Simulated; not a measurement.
# LaN3O6, r2SCAN: a self-consistent calculation at fixed positions

Program: an electronic-structure code (development build), plane waves with its own PAW datasets. The cell is a crystal's, with a point defect. It was generated, and needn't be a real material.

## Input

Lengths are in Å, energies in eV and positions fractional. Keys for the starting density, mixing and convergence are left out.

```yaml
crystal:
  lattice:
    - [5.530157, 3.039989, 1.290561]
    - [-5.641756, 3.14646, 1.485595]
    - [0.036407, -6.130119, 1.261545]
  atoms:
    - { symbol: La, position: [0.279299, 0.27483, 0.273448] }
    - { symbol: "N", position: [0.583895, 0.164681, 0.15537] }
    - { symbol: O, position: [0.169036, 0.566158, 0.163631] }
    - { symbol: O, position: [0.116643, 0.114305, 0.525165] }
    - { symbol: O, position: [0.637652, 0.881015, 0.877232] }
    - { symbol: O, position: [0.821675, 0.572463, 0.827065] }
    - { symbol: O, position: [0.801675, 0.814902, 0.556376] }
    - { symbol: O, position: [0.403971, 0.871112, 0.86969] }
    - { symbol: "N", position: [0.873579, 0.405944, 0.865917] }
    - { symbol: "N", position: [0.872502, 0.87307, 0.426415] }
kpoints:
  mp_grid: { grid: [5, 5, 5], shift: [0.0, 0.0, 0.5] }
magnetization:
  spin_polarized: false
scf:
  occupations: { method: cold, width: 0.2407 }
  lower_state_search: "off"
hamiltonian:
  pseudopotentials: { kind: paw }
  xc: r2scan
basis:
  ecutwfc: 500
```

## Result

- Free energy: -10819.4619 eV per cell, -1081.9462 eV per atom (its zero depends on the PAW datasets)
- Energy extrapolated to zero smearing: -10819.4631 eV per cell
- Valence electrons: 62
- k-points at the start of the run: 63
- Spin: not polarised

Electrons near each atom are the smooth valence density's integral over a sphere (radii in Å: La 1.40, N 1.02, O 0.95). The spheres may overlap, only waves up to 11 Å⁻¹ are summed, and the values aren't ionic charges.

| Atom | Electrons |
|---|---|
| La 1 | 8.11 |
| N 2 | 5.25 |
| O 3 | 5.81 |
| O 4 | 6.06 |
| O 5 | 5.70 |
| O 6 | 5.80 |
| O 7 | 6.14 |
| O 8 | 5.96 |
| N 9 | 5.38 |
| N 10 | 6.39 |

Long-wave Fourier components of the smooth valence density, as its integral over the cell times exp(-iG·r), in electrons:

| h k l | d, Å | Re | Im |
|---|---|---|---|
| 1 -1 0 | 5.582 | 5.51 | 1.62 |
| 0 1 -1 | 5.428 | 5.05 | -1.02 |
| 1 0 -1 | 5.342 | 5.52 | 0.43 |
| 0 1 0 | 3.782 | 4.09 | 4.10 |
| 1 0 0 | 3.690 | 3.21 | 4.59 |
| 0 0 1 | 3.660 | 2.56 | 2.09 |
| 1 -2 1 | 3.210 | -10.5 | 3.64 |
| 2 -1 -1 | 3.157 | -7.31 | -3.73 |
| 1 -1 -1 | 3.096 | -21.0 | 4.81 |
| 1 1 -1 | 3.078 | -18.6 | 0.59 |
| 1 1 -2 | 3.073 | -9.73 | 4.61 |
| 1 -1 1 | 3.026 | -18.1 | -1.60 |
| 2 -2 0 | 2.791 | 15.5 | -1.16 |
| 1 -2 0 | 2.768 | 12.1 | 5.05 |

This state isn't known to be the ground state.
